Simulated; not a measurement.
# O8Pt2Ag4Co2, PBE: a self-consistent calculation at fixed positions

Program: an electronic-structure code (development build), plane waves with its own PAW datasets. The cell is a known structure type with other elements put in, at an estimated volume. It was generated, and needn't be a real material.

## Input

Lengths are in Å, energies in eV and positions fractional. Keys for the starting density, mixing and convergence are left out.

```yaml
crystal:
  lattice:
    - [6.93189, 0.0, 0.0]
    - [0.0, 5.456672, 0.0]
    - [0.022969, 0.0, 5.350292]
  atoms:
    - { symbol: O, position: [0.265, 0.773, 0.337] }
    - { symbol: O, position: [0.765, 0.227, 0.837] }
    - { symbol: Pt, position: [0.014, 0.189, 0.004] }
    - { symbol: Pt, position: [0.514, 0.811, 0.504] }
    - { symbol: O, position: [0.737, 0.647, 0.427] }
    - { symbol: O, position: [0.237, 0.353, 0.927] }
    - { symbol: O, position: [0.537, 0.109, 0.391] }
    - { symbol: O, position: [0.037, 0.891, 0.891] }
    - { symbol: Ag, position: [0.75, 0.698, 0.0] }
    - { symbol: Ag, position: [0.25, 0.302, 0.5] }
    - { symbol: Co, position: [0.261, 0.684, 0.001] }
    - { symbol: Co, position: [0.761, 0.316, 0.501] }
    - { symbol: O, position: [0.927, 0.167, 0.334] }
    - { symbol: O, position: [0.427, 0.833, 0.834] }
    - { symbol: Ag, position: [0.501, 0.199, 0.012] }
    - { symbol: Ag, position: [0.001, 0.801, 0.512] }
kpoints:
  mp_grid: { grid: [3, 4, 4], shift: [0.5, 0.5, 0.5] }
magnetization:
  spin_polarized: false
scf:
  occupations: { method: methfessel_paxton, width: 0.2032 }
  lower_state_search: "off"
hamiltonian:
  pseudopotentials: { kind: paw }
  xc: pbe
basis:
  ecutwfc: 420
```

## Result

- Free energy: -70176.1400 eV per cell, -4386.0088 eV per atom (its zero depends on the PAW datasets)
- Energy extrapolated to zero smearing: -70176.1386 eV per cell
- Valence electrons: 194
- k-points at the start of the run: 12
- Spin: not polarised

Electrons near each atom are the smooth valence density's integral over a sphere (radii in Å: O 0.95, Pt 1.40, Ag 1.40, Co 1.39). The spheres may overlap, only waves up to 11 Å⁻¹ are summed, and the values aren't ionic charges.

| Atom | Electrons |
|---|---|
| O 1 | 5.69 |
| O 2 | 5.69 |
| Pt 3 | 18.17 |
| Pt 4 | 18.17 |
| O 5 | 5.79 |
| O 6 | 5.79 |
| O 7 | 5.83 |
| O 8 | 5.83 |
| Ag 9 | 17.91 |
| Ag 10 | 17.91 |
| Co 11 | 17.90 |
| Co 12 | 17.90 |
| O 13 | 5.82 |
| O 14 | 5.82 |
| Ag 15 | 18.32 |
| Ag 16 | 18.32 |

Long-wave Fourier components of the smooth valence density, as its integral over the cell times exp(-iG·r), in electrons:

| h k l | d, Å | Re | Im |
|---|---|---|---|
| 0 1 0 | 5.457 | 7.69 | 0.00 |
| 1 1 0 | 4.288 | 2.69 | -1.24 |
| 1 -1 0 | 4.288 | -2.69 | 1.24 |
| 1 0 1 | 4.244 | -0.10 | -6.97 |
| 1 0 -1 | 4.227 | -1.92 | -9.42 |
| 0 1 1 | 3.820 | -1.99 | -1.35 |
| 0 1 -1 | 3.820 | 1.99 | -1.35 |
| 2 0 0 | 3.466 | -7.28 | 2.65 |
| 1 1 1 | 3.350 | 3.14 | 5.57 |
| 1 -1 1 | 3.350 | 3.14 | 5.57 |
| 1 1 -1 | 3.341 | 4.73 | 3.37 |
| 1 -1 -1 | 3.341 | 4.73 | 3.37 |
| 2 1 0 | 2.926 | 45.8 | -1.48 |
| 2 -1 0 | 2.926 | 45.8 | -1.48 |

This state isn't known to be the ground state.
